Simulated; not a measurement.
# GdO, B3LYP: a self-consistent calculation at fixed positions

Program: an electronic-structure code (development build), plane waves with its own PAW datasets. The cell is strained, with displaced atoms. It was generated, and needn't be a real material.

## Input

Lengths are in Å, energies in eV and positions fractional. Keys for the starting density, mixing and convergence are left out.

```yaml
crystal:
  lattice:
    - [-0.015347, 2.717266, 2.725031]
    - [2.727228, -0.007161, 2.716845]
    - [2.721692, 2.703545, -0.001626]
  atoms:
    - { symbol: Gd, position: [0.004247, 0.98975, 0.99006], spin: 7.0 }
    - { symbol: O, position: [0.25149, 0.251374, 0.243062] }
kpoints:
  mp_grid: { grid: [6, 6, 6], shift: [0, 0, 0] }
magnetization:
  spin_polarized: true
scf:
  occupations: { method: fermi_dirac, width: 0.0109 }
hamiltonian:
  pseudopotentials: { kind: paw }
  xc: b3lyp
basis:
  ecutwfc: 420
```

## Result

- Free energy: -9918.9442 eV per cell, -4959.4721 eV per atom (its zero depends on the PAW datasets)
- Energy extrapolated to zero smearing: -9918.9442 eV per cell
- Valence electrons: 24
- k-points at the start of the run: 112
- Spin: collinear
- Total spin moment of the cell: about 7.9 μB

Electrons near each atom are the smooth valence density's integral over a sphere (radii in Å: Gd 1.40, O 0.95). The spheres may overlap, only waves up to 11 Å⁻¹ are summed, and the values aren't ionic charges. The spin moments are the program's own, from other spheres that don't overlap.

| Atom | Electrons | Spin moment, μB |
|---|---|---|
| Gd 1 | 15.67 | 7.01 |
| O 2 | 5.71 | 0.05 |

Long-wave Fourier components of the smooth valence density, as its integral over the cell times exp(-iG·r), in electrons:

| h k l | d, Å | Re | Im |
|---|---|---|---|
| 1 0 0 | 3.158 | 10.8 | -4.95 |
| 0 1 0 | 3.146 | 10.8 | -3.96 |
| 0 0 1 | 3.137 | 11.0 | -3.97 |
| 1 1 1 | 3.135 | 10.6 | 5.72 |
| 0 1 1 | 2.732 | 5.11 | 1.06 |
| 1 1 0 | 2.722 | 5.16 | 0.44 |
| 1 0 1 | 2.714 | 5.15 | 0.19 |
| 1 -1 0 | 1.933 | 9.07 | -0.56 |
| 1 0 -1 | 1.932 | 9.06 | -0.70 |
| 1 2 1 | 1.925 | 8.95 | 1.05 |
| 2 1 1 | 1.924 | 9.02 | 0.50 |
| 0 1 -1 | 1.919 | 8.99 | -0.14 |
| 1 1 2 | 1.918 | 8.90 | 1.19 |
| 1 -1 -1 | 1.651 | 4.59 | 1.45 |

This state isn't known to be the ground state.
